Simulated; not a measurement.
# Lu2Cr2O8, PBE: a self-consistent calculation at fixed positions

Program: an electronic-structure code (development build), plane waves with its own PAW datasets. The cell is a known structure type with other elements put in, at an estimated volume. It was generated, and needn't be a real material.

## Input

Lengths are in Å, energies in eV and positions fractional. Keys for the starting density, mixing and convergence are left out.

```yaml
crystal:
  lattice:
    - [-3.563344, 3.563344, 3.116083]
    - [3.563344, -3.563344, 3.116083]
    - [3.563344, 3.563344, -3.116083]
  atoms:
    - { symbol: Lu, position: [0.0, 0.0, 0.0] }
    - { symbol: Lu, position: [0.75, 0.25, 0.5] }
    - { symbol: Cr, position: [0.5, 0.5, 0.0] }
    - { symbol: Cr, position: [0.25, 0.75, 0.5] }
    - { symbol: O, position: [0.51, 0.34, 0.17] }
    - { symbol: O, position: [0.09, 0.42, 0.33] }
    - { symbol: O, position: [0.17, 0.34, 0.83] }
    - { symbol: O, position: [0.09, 0.76, 0.67] }
    - { symbol: O, position: [0.24, 0.91, 0.33] }
    - { symbol: O, position: [0.66, 0.49, 0.83] }
    - { symbol: O, position: [0.58, 0.91, 0.67] }
    - { symbol: O, position: [0.66, 0.83, 0.17] }
kpoints:
  mp_grid: { grid: [4, 4, 4], shift: [0.5, 0.5, 0.5] }
magnetization:
  spin_polarized: false
scf:
  occupations: { method: fermi_dirac, width: 0.0122 }
  lower_state_search: "off"
hamiltonian:
  pseudopotentials: { kind: paw }
  xc: pbe
basis:
  ecutwfc: 420
```

## Result

- Free energy: -40766.8622 eV per cell, -3397.2385 eV per atom (its zero depends on the PAW datasets)
- Energy extrapolated to zero smearing: -40766.8603 eV per cell
- Valence electrons: 126
- k-points at the start of the run: 11
- Spin: not polarised

Electrons near each atom are the smooth valence density's integral over a sphere (radii in Å: Lu 1.40, Cr 1.40, O 0.95). The spheres may overlap, only waves up to 11 Å⁻¹ are summed, and the values aren't ionic charges.

| Atom | Electrons |
|---|---|
| Lu 1 | 22.72 |
| Lu 2 | 22.72 |
| Cr 3 | 18.36 |
| Cr 4 | 18.36 |
| O 5 | 5.87 |
| O 6 | 5.87 |
| O 7 | 5.87 |
| O 8 | 5.87 |
| O 9 | 5.87 |
| O 10 | 5.87 |
| O 11 | 5.87 |
| O 12 | 5.87 |

Long-wave Fourier components of the smooth valence density, as its integral over the cell times exp(-iG·r), in electrons:

| h k l | d, Å | Re | Im |
|---|---|---|---|
| 0 1 0 | 4.691 | 5.45 | -5.45 |
| 0 1 -1 | 4.691 | 5.45 | 5.45 |
| 1 0 0 | 4.691 | 5.45 | 5.45 |
| 1 0 -1 | 4.691 | 5.45 | -5.45 |
| 1 -1 1 | 3.563 | 66.8 | 0.00 |
| 1 -1 -1 | 3.563 | 66.8 | 0.00 |
| 0 1 1 | 2.838 | 0.54 | 0.54 |
| 0 1 -2 | 2.838 | 0.54 | -0.54 |
| 1 0 1 | 2.838 | 0.54 | -0.54 |
| 1 0 -2 | 2.838 | 0.54 | 0.54 |
| 1 -2 0 | 2.838 | 0.54 | -0.54 |
| 1 -2 1 | 2.838 | 0.54 | 0.54 |
| 2 -1 0 | 2.838 | 0.54 | -0.54 |
| 2 -1 -1 | 2.838 | 0.54 | 0.54 |

This state isn't known to be the ground state.
